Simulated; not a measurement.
# S2Sc2Zn2Te6, r2SCAN: a self-consistent calculation at fixed positions

Program: an electronic-structure code (development build), plane waves with its own PAW datasets. The cell is a known structure type with other elements put in, at an estimated volume. It was generated, and needn't be a real material.

## Input

Lengths are in Å, energies in eV and positions fractional. Keys for the starting density, mixing and convergence are left out.

```yaml
crystal:
  lattice:
    - [4.092538, 0.0, 0.0]
    - [2.046269, -7.818757, 0.0]
    - [0.0, 0.0, -10.83151]
  atoms:
    - { symbol: S, position: [0.74448, 0.51104, 0.75] }
    - { symbol: S, position: [0.25552, 0.48896, 0.25] }
    - { symbol: Sc, position: [0.0, 0.0, 0.0] }
    - { symbol: Sc, position: [0.0, 0.0, 0.5] }
    - { symbol: Zn, position: [0.46034, 0.07932, 0.75] }
    - { symbol: Zn, position: [0.53966, 0.92068, 0.25] }
    - { symbol: Te, position: [0.3776, 0.2448, 0.94405] }
    - { symbol: Te, position: [0.6224, 0.7552, 0.44405] }
    - { symbol: Te, position: [0.6224, 0.7552, 0.05595] }
    - { symbol: Te, position: [0.3776, 0.2448, 0.55595] }
    - { symbol: Te, position: [0.05887, 0.88226, 0.75] }
    - { symbol: Te, position: [0.94113, 0.11774, 0.25] }
kpoints:
  mp_grid: { grid: [5, 3, 2], shift: [0.0, 0.5, 0.5] }
magnetization:
  spin_polarized: false
scf:
  occupations: { method: cold, width: 0.0114 }
  lower_state_search: "off"
hamiltonian:
  pseudopotentials: { kind: paw }
  xc: r2scan
basis:
  ecutwfc: 500
```

## Result

- Free energy: -54715.4498 eV per cell, -4559.6208 eV per atom (its zero depends on the PAW datasets)
- Energy extrapolated to zero smearing: -54715.4497 eV per cell
- Valence electrons: 154
- k-points at the start of the run: 8
- Spin: not polarised

Electrons near each atom are the smooth valence density's integral over a sphere (radii in Å: S 1.32, Sc 1.40, Zn 1.40, Te 1.40). The spheres may overlap, only waves up to 11 Å⁻¹ are summed, and the values aren't ionic charges.

| Atom | Electrons |
|---|---|
| S 1 | 4.82 |
| S 2 | 4.82 |
| Sc 3 | 9.53 |
| Sc 4 | 9.53 |
| Zn 5 | 11.61 |
| Zn 6 | 11.61 |
| Te 7 | 14.15 |
| Te 8 | 14.15 |
| Te 9 | 14.15 |
| Te 10 | 14.15 |
| Te 11 | 14.23 |
| Te 12 | 14.23 |

Long-wave Fourier components of the smooth valence density, as its integral over the cell times exp(-iG·r), in electrons:

| h k l | d, Å | Re | Im |
|---|---|---|---|
| 0 1 0 | 7.819 | 52.0 | 0.00 |
| 0 1 1 | 6.340 | 10.1 | 0.00 |
| 0 1 -1 | 6.340 | -10.1 | 0.00 |
| 0 0 2 | 5.416 | 1.33 | 0.00 |
| 0 1 2 | 4.452 | -9.75 | 0.00 |
| 0 1 -2 | 4.452 | -9.75 | 0.00 |
| 1 0 0 | 3.959 | -15.2 | 0.00 |
| 1 1 0 | 3.959 | -15.2 | 0.00 |
| 0 2 0 | 3.909 | -10.5 | 0.00 |
| 1 0 1 | 3.719 | 16.2 | 0.00 |
| 1 0 -1 | 3.719 | -16.2 | 0.00 |
| 1 1 1 | 3.719 | -16.2 | 0.00 |
| 1 1 -1 | 3.719 | 16.2 | 0.00 |
| 0 2 1 | 3.677 | -4.18 | 0.00 |

This state isn't known to be the ground state.
